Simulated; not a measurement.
# H2O4In2, a composed functional: a self-consistent calculation at fixed positions

Program: an electronic-structure code (development build), plane waves with its own PAW datasets. The cell is strained, with displaced atoms. It was generated, and needn't be a real material.

## Input

Lengths are in Å, energies in eV and positions fractional. Keys for the starting density, mixing and convergence are left out.

```yaml
crystal:
  lattice:
    - [5.4074, -0.145071, 0.003083]
    - [-0.125765, 4.681353, 0.016284]
    - [0.001917, 0.011677, 3.344838]
  atoms:
    - { symbol: H, position: [0.522231, 0.24165, 0.009036] }
    - { symbol: H, position: [0.032611, 0.793756, 0.459454] }
    - { symbol: O, position: [0.611495, 0.034152, 0.07001] }
    - { symbol: O, position: [0.117949, 0.993555, 0.494115] }
    - { symbol: O, position: [0.379686, 0.486327, 0.95939] }
    - { symbol: O, position: [0.875091, 0.532317, 0.460702] }
    - { symbol: In, position: [0.982796, 0.256977, 0.989588] }
    - { symbol: In, position: [0.495263, 0.743485, 0.518075] }
kpoints:
  mp_grid: { grid: [2, 3, 4], shift: [0, 0, 0] }
magnetization:
  spin_polarized: false
scf:
  occupations: { method: fermi_dirac }
hamiltonian:
  pseudopotentials: { kind: paw }
  xc: { exchange: pbe, correlation: pbe, exx: { coeff: 0.411 } }
basis:
  ecutwfc: 420
```

## Result

The hybrid ran on the mesh above. Its free energy and density were then corrected to a 4×4×5 mesh, by adding the change that a PBE run showed between the two meshes.

- Free energy: -13507.5462 eV per cell, -1688.4433 eV per atom (its zero depends on the PAW datasets)
- Valence electrons: 52
- k-points at the start of the run: 14
- Spin: not polarised

Electrons near each atom are the smooth valence density's integral over a sphere (radii in Å: H 0.66, O 0.95, In 1.40). The spheres may overlap, only waves up to 11 Å⁻¹ are summed, and the values aren't ionic charges.

| Atom | Electrons |
|---|---|
| H 1 | 0.79 |
| H 2 | 0.97 |
| O 3 | 5.83 |
| O 4 | 5.87 |
| O 5 | 5.76 |
| O 6 | 5.71 |
| In 7 | 11.37 |
| In 8 | 11.50 |

Long-wave Fourier components of the smooth valence density, as the integral over the cell of the density times exp(-iG·r), in electrons:

| h k l | d, Å | Re | Im |
|---|---|---|---|
| 1 0 0 | 5.402 | -0.30 | 0.72 |
| 0 1 0 | 4.676 | -0.70 | -0.34 |
| 1 -1 0 | 3.633 | -1.00 | 13.6 |
| 1 1 0 | 3.445 | 1.37 | -13.9 |
| 0 0 1 | 3.345 | -0.44 | -0.93 |
| 1 0 1 | 2.845 | 3.51 | 0.01 |
| 1 0 -1 | 2.842 | -1.70 | 1.41 |
| 0 1 1 | 2.730 | -1.02 | -18.9 |
| 0 1 -1 | 2.712 | -0.33 | -14.6 |
| 2 0 0 | 2.701 | 15.7 | 1.69 |
| 1 -1 -1 | 2.466 | 0.01 | 7.29 |
| 1 -1 1 | 2.455 | -3.95 | 12.5 |
| 1 1 1 | 2.407 | 1.49 | 12.3 |
| 2 -1 0 | 2.395 | 0.43 | -15.0 |

This state isn't known to be the ground state.
